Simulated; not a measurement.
# PbBi, a composed functional: a self-consistent calculation at fixed positions

Program: an electronic-structure code (development build), plane waves with its own PAW datasets. The cell is a known structure type with other elements put in, at an estimated volume. It was generated, and needn't be a real material.

## Input

Lengths are in Å, energies in eV and positions fractional. Keys for the starting density, mixing and convergence are left out.

```yaml
crystal:
  lattice:
    - [0.0, 3.125243, 3.125243]
    - [3.125243, 0.0, 3.125243]
    - [3.125243, 3.125243, 0.0]
  atoms:
    - { symbol: Pb, position: [0.0, 0.0, 0.0] }
    - { symbol: Bi, position: [0.5, 0.5, 0.5] }
kpoints:
  mp_grid: { grid: [5, 5, 5], shift: [0.0, 0.0, 0.0] }
magnetization:
  spin_polarized: false
scf:
  occupations: { method: fermi_dirac }
  lower_state_search: "off"
hamiltonian:
  pseudopotentials: { kind: paw }
  xc: { exchange: { slater: 0.81, rpw86: 0.19 }, correlation: lda }
basis:
  ecutwfc: 420
```

## Result

- Free energy: -23874.0503 eV per cell, -11937.0251 eV per atom (its zero depends on the PAW datasets)
- Energy extrapolated to zero smearing: -23874.0232 eV per cell
- Valence electrons: 29
- k-points at the start of the run: 10
- Spin: not polarised

Electrons near each atom are the smooth valence density's integral over a sphere (radii in Å: Pb 1.40, Bi 1.40). The spheres may overlap, only waves up to 11 Å⁻¹ are summed, and the values aren't ionic charges.

| Atom | Electrons |
|---|---|
| Pb 1 | 12.08 |
| Bi 2 | 12.91 |

Long-wave Fourier components of the smooth valence density, as its integral over the cell times exp(-iG·r), in electrons:

| h k l | d, Å | Re | Im |
|---|---|---|---|
| 0 0 1 | 3.609 | -0.56 | 0.00 |
| 0 1 0 | 3.609 | -0.56 | 0.00 |
| 1 0 0 | 3.609 | -0.56 | 0.00 |
| 1 1 1 | 3.609 | -0.56 | 0.00 |
| 0 1 1 | 3.125 | 16.0 | 0.00 |
| 1 0 1 | 3.125 | 16.0 | 0.00 |
| 1 1 0 | 3.125 | 16.0 | 0.00 |
| 0 1 -1 | 2.210 | 10.2 | 0.00 |
| 1 0 -1 | 2.210 | 10.2 | 0.00 |
| 1 -1 0 | 2.210 | 10.2 | 0.00 |
| 1 1 2 | 2.210 | 10.2 | 0.00 |
| 1 2 1 | 2.210 | 10.2 | 0.00 |
| 2 1 1 | 2.210 | 10.2 | 0.00 |
| 1 -1 1 | 1.885 | -0.07 | 0.00 |

This state isn't known to be the ground state.
